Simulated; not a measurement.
# Al2B2O6, LDA: a self-consistent calculation at fixed positions

Program: an electronic-structure code (development build), plane waves with its own PAW datasets. The cell is strained, with displaced atoms. It was generated, and needn't be a real material.

## Input

Lengths are in Å, energies in eV and positions fractional. Keys for the starting density, mixing and convergence are left out.

```yaml
crystal:
  lattice:
    - [4.544178, -0.040135, 0.013547]
    - [-2.306847, 4.044101, -0.002706]
    - [-2.26977, 1.366233, 4.683807]
  atoms:
    - { symbol: Al, position: [0.009548, 0.034658, 0.980256] }
    - { symbol: Al, position: [0.530849, 0.519768, 0.487951] }
    - { symbol: B, position: [0.317248, 0.778023, 0.768844] }
    - { symbol: B, position: [0.758167, 0.256002, 0.240437] }
    - { symbol: O, position: [0.953721, 0.764778, 0.72983] }
    - { symbol: O, position: [0.264909, 0.448912, 0.735235] }
    - { symbol: O, position: [0.5674, 0.077597, 0.750533] }
    - { symbol: O, position: [0.04931, 0.283485, 0.227857] }
    - { symbol: O, position: [0.708079, 0.541764, 0.230778] }
    - { symbol: O, position: [0.424269, 0.908292, 0.25437] }
kpoints:
  mp_grid: { grid: [5, 5, 4], shift: [0.5, 0.5, 0.5] }
magnetization:
  spin_polarized: false
scf:
  occupations: { method: fermi_dirac, width: 0.0373 }
  lower_state_search: "off"
hamiltonian:
  pseudopotentials: { kind: paw }
  xc: lda
basis:
  ecutwfc: 420
```

## Result

- Free energy: -4667.9245 eV per cell, -466.7924 eV per atom (its zero depends on the PAW datasets)
- Energy extrapolated to zero smearing: -4667.9245 eV per cell
- Valence electrons: 48
- k-points at the start of the run: 50
- Spin: not polarised

Electrons near each atom are the smooth valence density's integral over a sphere (radii in Å: Al 1.40, B 1.15, O 0.95). The spheres may overlap, only waves up to 11 Å⁻¹ are summed, and the values aren't ionic charges.

| Atom | Electrons |
|---|---|
| Al 1 | 2.87 |
| Al 2 | 3.54 |
| B 3 | 4.75 |
| B 4 | 4.86 |
| O 5 | 5.79 |
| O 6 | 5.83 |
| O 7 | 6.02 |
| O 8 | 5.96 |
| O 9 | 5.88 |
| O 10 | 5.80 |

Long-wave Fourier components of the smooth valence density, as its integral over the cell times exp(-iG·r), in electrons:

| h k l | d, Å | Re | Im |
|---|---|---|---|
| 0 0 1 | 4.689 | 0.37 | 0.06 |
| 0 1 0 | 3.866 | -1.41 | 0.14 |
| 1 -1 -1 | 3.831 | -1.40 | -0.47 |
| 1 0 0 | 3.789 | -1.73 | -0.22 |
| 0 1 1 | 3.496 | -3.60 | 0.90 |
| 1 -1 0 | 3.474 | -4.36 | 1.16 |
| 1 0 -1 | 3.420 | -3.73 | 0.19 |
| 0 1 -1 | 2.645 | 3.34 | -2.74 |
| 1 -1 -2 | 2.632 | 4.81 | 0.65 |
| 1 0 1 | 2.628 | 4.10 | 0.71 |
| 0 0 2 | 2.345 | -23.1 | -3.13 |
| 1 -2 -1 | 2.328 | -9.42 | 0.49 |
| 0 1 2 | 2.308 | 0.44 | 1.75 |
| 1 -1 1 | 2.303 | 0.86 | 0.89 |

This state isn't known to be the ground state.
